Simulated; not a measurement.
# Rb4Zr2, PBE: a self-consistent calculation at fixed positions

Program: an electronic-structure code (development build), plane waves with its own PAW datasets. The cell is a known structure type with other elements put in, then strained and with its atoms displaced. It was generated, and needn't be a real material.

## Input

Lengths are in Å, energies in eV and positions fractional. Keys for the starting density, mixing and convergence are left out.

```yaml
crystal:
  lattice:
    - [3.446622, 6.010416, -0.008964]
    - [3.476618, -6.027752, 0.021436]
    - [-0.013152, 0.018527, -7.312742]
  atoms:
    - { symbol: Rb, position: [0.640679, 0.266631, 0.740187] }
    - { symbol: Rb, position: [0.338744, 0.64727, 0.229457] }
    - { symbol: Zr, position: [0.401283, 0.702963, 0.796609] }
    - { symbol: Zr, position: [0.667503, 0.364767, 0.239728] }
    - { symbol: Rb, position: [0.004494, 0.000841, 0.993017] }
    - { symbol: Rb, position: [0.976694, 0.991879, 0.501553] }
kpoints:
  mp_grid: { grid: [3, 3, 3], shift: [0.5, 0.0, 0.0] }
magnetization:
  spin_polarized: false
scf:
  occupations: { method: fermi_dirac }
  lower_state_search: "off"
hamiltonian:
  pseudopotentials: { kind: paw }
  xc: pbe
basis:
  ecutwfc: 420
```

## Result

- Free energy: -21427.7829 eV per cell, -3571.2971 eV per atom (its zero depends on the PAW datasets)
- Energy extrapolated to zero smearing: -21427.5027 eV per cell
- Valence electrons: 60
- k-points at the start of the run: 14
- Spin: not polarised

Electrons near each atom are the smooth valence density's integral over a sphere (radii in Å: Rb 1.40, Zr 1.40). The spheres may overlap, only waves up to 11 Å⁻¹ are summed, and the values aren't ionic charges.

| Atom | Electrons |
|---|---|
| Rb 1 | 7.48 |
| Rb 2 | 7.49 |
| Zr 3 | 9.80 |
| Zr 4 | 9.76 |
| Rb 5 | 7.46 |
| Rb 6 | 7.45 |

Long-wave Fourier components of the smooth valence density, as its integral over the cell times exp(-iG·r), in electrons:

| h k l | d, Å | Re | Im |
|---|---|---|---|
| 0 0 1 | 7.313 | 4.23 | 0.04 |
| 1 -1 0 | 6.019 | 0.26 | 2.11 |
| 0 1 0 | 6.014 | -0.20 | 0.99 |
| 1 0 0 | 5.989 | -7.04 | 3.12 |
| 1 -1 1 | 4.659 | -6.63 | 0.46 |
| 0 1 -1 | 4.658 | 1.66 | -3.98 |
| 1 -1 -1 | 4.636 | 4.69 | 3.70 |
| 1 0 -1 | 4.635 | -4.48 | -0.21 |
| 0 1 1 | 4.632 | -4.65 | 9.13 |
| 1 0 1 | 4.632 | -0.30 | -5.72 |
| 0 0 2 | 3.656 | -12.4 | 1.47 |
| 1 -2 0 | 3.479 | 31.2 | -1.42 |
| 2 -1 0 | 3.464 | 31.2 | -3.17 |
| 1 1 0 | 3.462 | 30.4 | -1.58 |

This state isn't known to be the ground state.
